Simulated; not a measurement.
# InSiTe3, a composed functional: a self-consistent calculation at fixed positions

Program: an electronic-structure code (development build), plane waves with its own PAW datasets. The cell matches entry 1540884 of the Crystallography Open Database, at 0.997 times its volume per atom.

## Input

Lengths are in Å, energies in eV and positions fractional. Keys for the starting density, mixing and convergence are left out.

```yaml
crystal:
  lattice:
    - [3.516631, 6.090982, 0.0]
    - [-3.516631, 6.090982, 0.0]
    - [0.0, 0.0, 7.092197]
  atoms:
    - { symbol: In, position: [0.3333, 0.3334, 0.4999] }
    - { symbol: Si, position: [0.0, 0.0, 0.3382] }
    - { symbol: Te, position: [0.0, 0.6601, 0.23403] }
    - { symbol: Te, position: [0.3399, 0.0, 0.23403] }
    - { symbol: Te, position: [0.6601, 0.3399, 0.23403] }
kpoints:
  mp_grid: { grid: [2, 2, 2], shift: [0, 0, 0] }
magnetization:
  spin_polarized: false
scf:
  occupations: { method: fermi_dirac, width: 0.0955 }
hamiltonian:
  pseudopotentials: { kind: paw }
  xc: { exchange: pbe, correlation: pbe, exx: { coeff: 0.068 } }
basis:
  ecutwfc: 420
```

## Result

The hybrid ran on the mesh above. Its free energy and density were then corrected to a 3×3×3 mesh, by adding the change that a PBE run showed between the two meshes.

- Free energy: -27175.9753 eV per cell, -5435.1951 eV per atom (its zero depends on the PAW datasets)
- Valence electrons: 65
- k-points at the start of the run: 8
- Spin: not polarised

Electrons near each atom are the smooth valence density's integral over a sphere (radii in Å: In 1.40, Si 1.40, Te 1.40). The spheres may overlap, only waves up to 11 Å⁻¹ are summed, and the values aren't ionic charges.

| Atom | Electrons |
|---|---|
| In 1 | 11.33 |
| Si 2 | 3.21 |
| Te 3 | 14.05 |
| Te 4 | 14.05 |
| Te 5 | 14.05 |

Long-wave Fourier components of the smooth valence density, as the integral over the cell of the density times exp(-iG·r), in electrons:

| h k l | d, Å | Re | Im |
|---|---|---|---|
| 0 0 1 | 7.092 | -8.82 | -45.4 |
| 0 1 0 | 6.091 | -3.69 | -9.55 |
| 1 0 0 | 6.091 | -3.69 | -9.54 |
| 1 1 0 | 6.091 | -3.69 | 9.54 |
| 0 1 1 | 4.621 | 3.83 | 7.54 |
| 0 1 -1 | 4.621 | 3.82 | 9.64 |
| 1 0 1 | 4.621 | 3.83 | 7.54 |
| 1 0 -1 | 4.621 | 3.81 | 9.65 |
| 1 1 1 | 4.621 | 3.81 | -9.65 |
| 1 1 -1 | 4.621 | 3.83 | -7.54 |
| 0 0 2 | 3.546 | -23.6 | -4.86 |
| 1 -1 0 | 3.517 | -5.87 | -27.6 |
| 1 2 0 | 3.517 | -5.87 | -27.6 |
| 2 1 0 | 3.517 | -5.87 | 27.6 |

This state isn't known to be the ground state.
